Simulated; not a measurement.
# Y2O10CsTa3, a composed functional: a self-consistent calculation at fixed positions

Program: an electronic-structure code (development build), plane waves with its own PAW datasets. The cell is a known structure type with other elements put in, at an estimated volume. It was generated, and needn't be a real material.

## Input

Lengths are in Å, energies in eV and positions fractional. Keys for the starting density, mixing and convergence are left out.

```yaml
crystal:
  lattice:
    - [3.94496, 0.0, 0.0]
    - [0.0, 3.94496, 0.0]
    - [0.0, 0.0, 15.385886]
  atoms:
    - { symbol: "Y", position: [0.5, 0.5, 0.146] }
    - { symbol: "Y", position: [0.5, 0.5, 0.854] }
    - { symbol: O, position: [0.0, 0.0, 0.404] }
    - { symbol: O, position: [0.0, 0.0, 0.596] }
    - { symbol: O, position: [0.0, 0.5, 0.264] }
    - { symbol: O, position: [0.5, 0.0, 0.264] }
    - { symbol: O, position: [0.0, 0.5, 0.736] }
    - { symbol: O, position: [0.5, 0.0, 0.736] }
    - { symbol: O, position: [0.0, 0.5, 0.0] }
    - { symbol: O, position: [0.5, 0.0, 0.0] }
    - { symbol: O, position: [0.0, 0.0, 0.122] }
    - { symbol: O, position: [0.0, 0.0, 0.878] }
    - { symbol: Cs, position: [0.5, 0.5, 0.5] }
    - { symbol: Ta, position: [0.0, 0.0, 0.0] }
    - { symbol: Ta, position: [0.0, 0.0, 0.2835] }
    - { symbol: Ta, position: [0.0, 0.0, 0.7165] }
kpoints:
  mp_grid: { grid: [5, 5, 2], shift: [0.5, 0.5, 0.5] }
magnetization:
  spin_polarized: false
scf:
  occupations: { method: fermi_dirac, width: 0.0224 }
  lower_state_search: "off"
hamiltonian:
  pseudopotentials: { kind: paw }
  xc: { exchange: r2scan, correlation: pbesol }
basis:
  ecutwfc: 500
```

## Result

- Free energy: -49018.9488 eV per cell, -3063.6843 eV per atom (its zero depends on the PAW datasets)
- Energy extrapolated to zero smearing: -49018.9411 eV per cell
- Valence electrons: 130
- k-points at the start of the run: 6
- Spin: not polarised

Electrons near each atom are the smooth valence density's integral over a sphere (radii in Å: Y 1.40, O 0.95, Cs 1.40, Ta 1.40). The spheres may overlap, only waves up to 11 Å⁻¹ are summed, and the values aren't ionic charges.

| Atom | Electrons |
|---|---|
| Y 1 | 8.60 |
| Y 2 | 8.60 |
| O 3 | 5.69 |
| O 4 | 5.69 |
| O 5 | 5.83 |
| O 6 | 5.83 |
| O 7 | 5.83 |
| O 8 | 5.83 |
| O 9 | 5.86 |
| O 10 | 5.86 |
| O 11 | 5.81 |
| O 12 | 5.81 |
| Cs 13 | 6.70 |
| Ta 14 | 12.44 |
| Ta 15 | 11.88 |
| Ta 16 | 11.88 |

Long-wave Fourier components of the smooth valence density, as its integral over the cell times exp(-iG·r), in electrons:

| h k l | d, Å | Re | Im |
|---|---|---|---|
| 0 0 1 | 15.386 | 20.0 | 0.00 |
| 0 0 2 | 7.693 | -13.4 | 0.00 |
| 0 0 3 | 5.129 | 12.8 | 0.00 |
| 0 1 0 | 3.945 | 27.8 | 0.00 |
| 1 0 0 | 3.945 | 27.8 | 0.00 |
| 0 0 4 | 3.846 | 23.7 | 0.00 |
| 0 1 1 | 3.821 | 0.19 | 0.00 |
| 0 1 -1 | 3.821 | 0.19 | 0.00 |
| 1 0 1 | 3.821 | 0.19 | 0.00 |
| 1 0 -1 | 3.821 | 0.19 | 0.00 |
| 0 1 2 | 3.510 | -2.97 | 0.00 |
| 0 1 -2 | 3.510 | -2.97 | 0.00 |
| 1 0 2 | 3.510 | -2.97 | 0.00 |
| 1 0 -2 | 3.510 | -2.97 | 0.00 |

This state isn't known to be the ground state.
